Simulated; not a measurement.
# Hf4Ge8, PBE: a self-consistent calculation at fixed positions

Program: an electronic-structure code (development build), plane waves with its own PAW datasets. The cell is a slab in vacuum. It was generated, and needn't be a real material.

## Input

Lengths are in Å, energies in eV and positions fractional. Keys for the starting density, mixing and convergence are left out.

```yaml
crystal:
  lattice:
    - [8.535942, 0.0, 0.0]
    - [0.878287, 3.782518, 0.0]
    - [0.0, 0.0, 16.798307]
  atoms:
    - { symbol: Hf, position: [0.749891, 0.126415, 0.034521] }
    - { symbol: Hf, position: [0.555484, 0.179412, 0.239609] }
    - { symbol: Hf, position: [0.193716, 0.902117, 0.018584] }
    - { symbol: Hf, position: [0.983786, 0.981779, 0.222169] }
    - { symbol: Ge, position: [0.319741, 0.799855, 0.187541] }
    - { symbol: Ge, position: [0.121828, 0.890949, 0.383887] }
    - { symbol: Ge, position: [0.420068, 0.280474, 0.083703] }
    - { symbol: Ge, position: [0.214421, 0.340165, 0.281753] }
    - { symbol: Ge, position: [0.998988, 0.527162, 0.097714] }
    - { symbol: Ge, position: [0.812233, 0.554159, 0.305017] }
    - { symbol: Ge, position: [0.711993, 0.628181, 0.155996] }
    - { symbol: Ge, position: [0.510395, 0.729586, 0.350517] }
kpoints:
  mp_grid: { grid: [2, 5, 1], shift: [0.5, 0.5, 0.0] }
magnetization:
  spin_polarized: false
scf:
  occupations: { method: fermi_dirac }
  lower_state_search: "off"
hamiltonian:
  pseudopotentials: { kind: paw }
  xc: pbe
basis:
  ecutwfc: 420
```

## Result

- Free energy: -97242.3763 eV per cell, -8103.5314 eV per atom (its zero depends on the PAW datasets)
- Energy extrapolated to zero smearing: -97242.2117 eV per cell
- Valence electrons: 216
- k-points at the start of the run: 5
- Spin: not polarised

Electrons near each atom are the smooth valence density's integral over a sphere (radii in Å: Hf 1.40, Ge 1.40). The spheres may overlap, only waves up to 11 Å⁻¹ are summed, and the values aren't ionic charges.

| Atom | Electrons |
|---|---|
| Hf 1 | 23.72 |
| Hf 2 | 24.08 |
| Hf 3 | 23.69 |
| Hf 4 | 23.96 |
| Ge 5 | 13.04 |
| Ge 6 | 12.60 |
| Ge 7 | 12.93 |
| Ge 8 | 13.01 |
| Ge 9 | 13.05 |
| Ge 10 | 12.92 |
| Ge 11 | 13.16 |
| Ge 12 | 12.81 |

Long-wave Fourier components of the smooth valence density, as its integral over the cell times exp(-iG·r), in electrons:

| h k l | d, Å | Re | Im |
|---|---|---|---|
| 0 0 1 | 16.798 | 66.7 | -145 |
| 0 0 2 | 8.399 | -29.6 | -33.9 |
| 1 0 0 | 8.315 | 6.96 | -1.99 |
| 1 0 1 | 7.452 | 9.57 | 4.55 |
| 1 0 -1 | 7.452 | 3.10 | 3.19 |
| 1 0 2 | 5.909 | 19.5 | -10.1 |
| 1 0 -2 | 5.909 | 0.14 | -7.13 |
| 0 0 3 | 5.599 | 32.9 | 0.67 |
| 1 0 3 | 4.644 | -1.21 | -11.7 |
| 1 0 -3 | 4.644 | 8.23 | -1.89 |
| 0 0 4 | 4.200 | 34.9 | -27.8 |
| 2 0 0 | 4.157 | -6.24 | -18.9 |
| 2 0 1 | 4.036 | -34.5 | -12.6 |
| 2 0 -1 | 4.036 | -18.4 | 18.4 |

This state isn't known to be the ground state.
